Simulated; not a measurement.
# Ru2Si2Gd2, PBE: a self-consistent calculation at fixed positions

Program: an electronic-structure code (development build), plane waves with its own PAW datasets. The cell matches entry 1536480 of the Crystallography Open Database, at 1.026 times its volume per atom.

## Input

Lengths are in Å, energies in eV and positions fractional. Keys for the starting density, mixing and convergence are left out.

```yaml
crystal:
  lattice:
    - [4.209389, 0.0, 0.0]
    - [0.0, 4.209389, 0.0]
    - [0.0, 0.0, 6.64343]
  atoms:
    - { symbol: Ru, position: [0.75, 0.25, 0.0] }
    - { symbol: Ru, position: [0.25, 0.75, 0.0] }
    - { symbol: Si, position: [0.25, 0.25, 0.175] }
    - { symbol: Si, position: [0.75, 0.75, 0.825] }
    - { symbol: Gd, position: [0.25, 0.25, 0.679] }
    - { symbol: Gd, position: [0.75, 0.75, 0.321] }
kpoints:
  mp_grid: { grid: [4, 4, 3], shift: [0.5, 0.5, 0.5] }
magnetization:
  spin_polarized: false
scf:
  occupations: { method: fermi_dirac, width: 0.0225 }
  lower_state_search: "off"
hamiltonian:
  pseudopotentials: { kind: paw }
  xc: pbe
basis:
  ecutwfc: 420
```

## Result

- Free energy: -31683.1129 eV per cell, -5280.5188 eV per atom (its zero depends on the PAW datasets)
- Energy extrapolated to zero smearing: -31683.0628 eV per cell
- Valence electrons: 76
- k-points at the start of the run: 6
- Spin: not polarised

Electrons near each atom are the smooth valence density's integral over a sphere (radii in Å: Ru 1.40, Si 1.40, Gd 1.40). The spheres may overlap, only waves up to 11 Å⁻¹ are summed, and the values aren't ionic charges.

| Atom | Electrons |
|---|---|
| Ru 1 | 15.50 |
| Ru 2 | 15.50 |
| Si 3 | 3.83 |
| Si 4 | 3.83 |
| Gd 5 | 15.90 |
| Gd 6 | 15.90 |

Long-wave Fourier components of the smooth valence density, as its integral over the cell times exp(-iG·r), in electrons:

| h k l | d, Å | Re | Im |
|---|---|---|---|
| 0 0 1 | 6.643 | 18.0 | 0.00 |
| 0 1 1 | 3.556 | 18.7 | 0.00 |
| 0 1 -1 | 3.556 | -18.7 | 0.00 |
| 1 0 1 | 3.556 | 18.7 | 0.00 |
| 1 0 -1 | 3.556 | -18.7 | 0.00 |
| 0 0 2 | 3.322 | 4.86 | 0.00 |
| 1 1 0 | 2.977 | -3.82 | 0.00 |
| 1 -1 0 | 2.977 | 3.82 | 0.00 |
| 1 1 1 | 2.716 | 25.1 | 0.00 |
| 1 1 -1 | 2.716 | 25.1 | 0.00 |
| 1 -1 1 | 2.716 | -25.1 | 0.00 |
| 1 -1 -1 | 2.716 | -25.1 | 0.00 |
| 0 1 2 | 2.608 | -15.4 | 0.00 |
| 0 1 -2 | 2.608 | 15.4 | 0.00 |

A later search on this cell and these settings reached a state 21 meV per atom lower, so the state above isn't the ground state.
